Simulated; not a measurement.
# KYbSe2, PBE: a self-consistent calculation at fixed positions

Program: an electronic-structure code (development build), plane waves with its own PAW datasets. The cell is a slab in vacuum. It was generated, and needn't be a real material.

## Input

Lengths are in Å, energies in eV and positions fractional. Keys for the starting density, mixing and convergence are left out.

```yaml
crystal:
  lattice:
    - [4.122114, 0.0, 0.0]
    - [-0.155976, -8.651045, 0.0]
    - [0.0, 0.0, 12.277505]
  atoms:
    - { symbol: K, position: [0.253604, 0.598267, 0.127802] }
    - { symbol: Yb, position: [0.256982, 0.096393, 0.126095] }
    - { symbol: Se, position: [0.771852, 0.323257, 0.139471] }
    - { symbol: Se, position: [0.74781, 0.888698, 0.11186] }
kpoints:
  mp_grid: { grid: [5, 2, 1], shift: [0.0, 0.5, 0.0] }
magnetization:
  spin_polarized: false
scf:
  occupations: { method: fermi_dirac }
  lower_state_search: "off"
hamiltonian:
  pseudopotentials: { kind: paw }
  xc: pbe
basis:
  ecutwfc: 420
```

## Result

- Free energy: -26275.3987 eV per cell, -6568.8497 eV per atom (its zero depends on the PAW datasets)
- Energy extrapolated to zero smearing: -26275.2945 eV per cell
- Valence electrons: 65
- k-points at the start of the run: 5
- Spin: not polarised

Electrons near each atom are the smooth valence density's integral over a sphere (radii in Å: K 1.40, Yb 1.40, Se 1.40). The spheres may overlap, only waves up to 11 Å⁻¹ are summed, and the values aren't ionic charges.

| Atom | Electrons |
|---|---|
| K 1 | 7.85 |
| Yb 2 | 21.96 |
| Se 3 | 15.00 |
| Se 4 | 15.05 |

Long-wave Fourier components of the smooth valence density, as the integral over the cell of the density times exp(-iG·r), in electrons:

| h k l | d, Å | Re | Im |
|---|---|---|---|
| 0 0 1 | 12.277 | 44.2 | -44.8 |
| 0 1 0 | 8.651 | 16.8 | -12.0 |
| 0 1 1 | 7.072 | 2.99 | -17.3 |
| 0 1 -1 | 7.072 | 22.4 | 3.69 |
| 0 0 2 | 6.139 | -0.80 | -57.6 |
| 0 1 2 | 5.006 | -8.11 | -11.7 |
| 0 1 -2 | 5.006 | 13.8 | 19.2 |
| 0 2 0 | 4.325 | 3.11 | -0.36 |
| 1 0 0 | 4.121 | 0.64 | 0.85 |
| 0 0 3 | 4.093 | -36.4 | -35.0 |
| 0 2 1 | 4.080 | 2.13 | -1.78 |
| 0 2 -1 | 4.080 | 3.45 | 1.44 |
| 1 0 1 | 3.907 | 0.63 | -0.04 |
| 1 0 -1 | 3.907 | 0.00 | 1.06 |

This state isn't known to be the ground state.
